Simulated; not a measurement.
# Mn2Sb2, LDA +U: a self-consistent calculation at fixed positions

Program: an electronic-structure code (development build), plane waves with its own PAW datasets. The cell is a known structure type with other elements put in, at an estimated volume. It was generated, and needn't be a real material.

## Input

Lengths are in Å, energies in eV and positions fractional. Keys for the starting density, mixing and convergence are left out.

```yaml
crystal:
  lattice:
    - [5.69025653, 2.84512826, 2.84512826]
    - [2.84512826, 5.69025653, 2.84512826]
    - [2.84512826, 2.84512826, 5.69025653]
  atoms:
    - { symbol: Mn, position: [0.0, 0.0, 0.0], spin: 4.0 }
    - { symbol: Mn, position: [0.5, 0.5, 0.5], spin: 4.0 }
    - { symbol: Sb, position: [0.25, 0.25, 0.25] }
    - { symbol: Sb, position: [0.75, 0.75, 0.75] }
kpoints:
  mp_grid: { grid: [5, 5, 5], shift: [0.5, 0.5, 0.5] }
magnetization:
  spin_polarized: true
scf:
  occupations: { method: fermi_dirac, width: 0.027 }
hamiltonian:
  pseudopotentials: { kind: paw }
  xc: lda
  hubbard:
    projectors: all-electron-ortho-atomic
    sites: [{ species: Mn, l: d, u_eff: 4.35 }]
basis:
  ecutwfc: 420
```

## Result

- Free energy: -20349.3608 eV per cell, -5087.3402 eV per atom (its zero depends on the PAW datasets)
- Energy extrapolated to zero smearing: -20349.3580 eV per cell
- Valence electrons: 60
- k-points at the start of the run: 19
- Spin: collinear
- Total spin moment of the cell: about 8.5 μB

Electrons near each atom are the smooth valence density's integral over a sphere (radii in Å: Mn 1.40, Sb 1.40). The spheres may overlap, only waves up to 11 Å⁻¹ are summed, and the values aren't ionic charges. The spin moments are the program's own, from other spheres that don't overlap.

| Atom | Electrons | Spin moment, μB |
|---|---|---|
| Mn 1 | 13.96 | 4.34 |
| Mn 2 | 13.96 | 4.34 |
| Sb 3 | 13.21 | -0.18 |
| Sb 4 | 13.21 | -0.18 |

Long-wave Fourier components of the smooth valence density, as its integral over the cell times exp(-iG·r), in electrons:

| h k l | d, Å | Re | Im |
|---|---|---|---|
| 0 1 1 | 3.285 | 2.54 | 0.00 |
| 1 0 1 | 3.285 | 2.54 | 0.00 |
| 1 1 0 | 3.285 | 2.54 | 0.00 |
| 2 2 2 | 3.285 | 2.55 | 0.00 |
| 1 1 2 | 2.845 | 36.8 | 0.00 |
| 1 2 1 | 2.845 | 36.8 | 0.00 |
| 2 1 1 | 2.845 | 36.8 | 0.00 |
| 1 0 -1 | 2.012 | 26.9 | 0.00 |
| 1 -1 0 | 2.012 | 26.9 | 0.00 |
| 0 1 -1 | 2.012 | 26.9 | 0.00 |
| 2 3 3 | 2.012 | 26.9 | 0.00 |
| 3 3 2 | 2.012 | 26.9 | 0.00 |
| 3 2 3 | 2.012 | 26.9 | 0.00 |
| 0 0 2 | 1.716 | 3.20 | 0.00 |

This state isn't known to be the ground state.
